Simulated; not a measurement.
# K2Se6RhNa, a composed functional: a self-consistent calculation at fixed positions

Program: an electronic-structure code (development build), plane waves with its own PAW datasets. The cell is a known structure type with other elements put in, at an estimated volume. It was generated, and needn't be a real material.

## Input

Lengths are in Å, energies in eV and positions fractional. Keys for the starting density, mixing and convergence are left out.

```yaml
crystal:
  lattice:
    - [0.0, 4.814349, 4.814349]
    - [4.814349, 0.0, 4.814349]
    - [4.814349, 4.814349, 0.0]
  atoms:
    - { symbol: K, position: [0.25, 0.25, 0.25] }
    - { symbol: K, position: [0.75, 0.75, 0.75] }
    - { symbol: Se, position: [0.762, 0.238, 0.238] }
    - { symbol: Se, position: [0.238, 0.762, 0.238] }
    - { symbol: Se, position: [0.238, 0.762, 0.762] }
    - { symbol: Se, position: [0.762, 0.238, 0.762] }
    - { symbol: Se, position: [0.238, 0.238, 0.762] }
    - { symbol: Se, position: [0.762, 0.762, 0.238] }
    - { symbol: Rh, position: [0.0, 0.0, 0.0] }
    - { symbol: Na, position: [0.5, 0.5, 0.5] }
kpoints:
  mp_grid: { grid: [2, 2, 2], shift: [0, 0, 0] }
magnetization:
  spin_polarized: false
scf:
  occupations: { method: fermi_dirac, width: 0.0358 }
hamiltonian:
  pseudopotentials: { kind: paw }
  xc:
    exchange: pbe
    correlation: pbe
    exx: { coeff: 0.315, omega: 0.165 }
basis:
  ecutwfc: 420
```

## Result

The hybrid ran on the mesh above. Its free energy and density were then corrected to a 3×3×3 mesh, by adding the change that a PBE run showed between the two meshes.

- Free energy: -43795.2011 eV per cell, -4379.5201 eV per atom (its zero depends on the PAW datasets)
- Valence electrons: 140
- k-points at the start of the run: 3
- Spin: not polarised

Electrons near each atom are the smooth valence density's integral over a sphere (radii in Å: K 1.40, Se 1.40, Rh 1.40, Na 1.40). The spheres may overlap, only waves up to 11 Å⁻¹ are summed, and the values aren't ionic charges.

| Atom | Electrons |
|---|---|
| K 1 | 7.83 |
| K 2 | 7.83 |
| Se 3 | 15.03 |
| Se 4 | 15.03 |
| Se 5 | 15.03 |
| Se 6 | 15.03 |
| Se 7 | 15.03 |
| Se 8 | 15.03 |
| Rh 9 | 17.23 |
| Na 10 | 8.86 |

Long-wave Fourier components of the smooth valence density, as its integral over the cell times exp(-iG·r), in electrons:

| h k l | d, Å | Re | Im |
|---|---|---|---|
| 0 0 1 | 5.559 | 13.0 | 0.00 |
| 0 1 0 | 5.559 | 13.0 | 0.00 |
| 1 0 0 | 5.559 | 13.0 | 0.00 |
| 1 1 1 | 5.559 | 13.0 | 0.00 |
| 0 1 1 | 4.814 | 35.3 | 0.00 |
| 1 0 1 | 4.814 | 35.3 | 0.00 |
| 1 1 0 | 4.814 | 35.3 | 0.00 |
| 0 1 -1 | 3.404 | 6.93 | 0.00 |
| 1 0 -1 | 3.404 | 6.93 | 0.00 |
| 1 1 2 | 3.404 | 6.93 | 0.00 |
| 1 2 1 | 3.404 | 6.93 | 0.00 |
| 1 -1 0 | 3.404 | 6.93 | 0.00 |
| 2 1 1 | 3.404 | 6.93 | 0.00 |
| 0 1 2 | 2.903 | 2.41 | 0.00 |

This state isn't known to be the ground state.
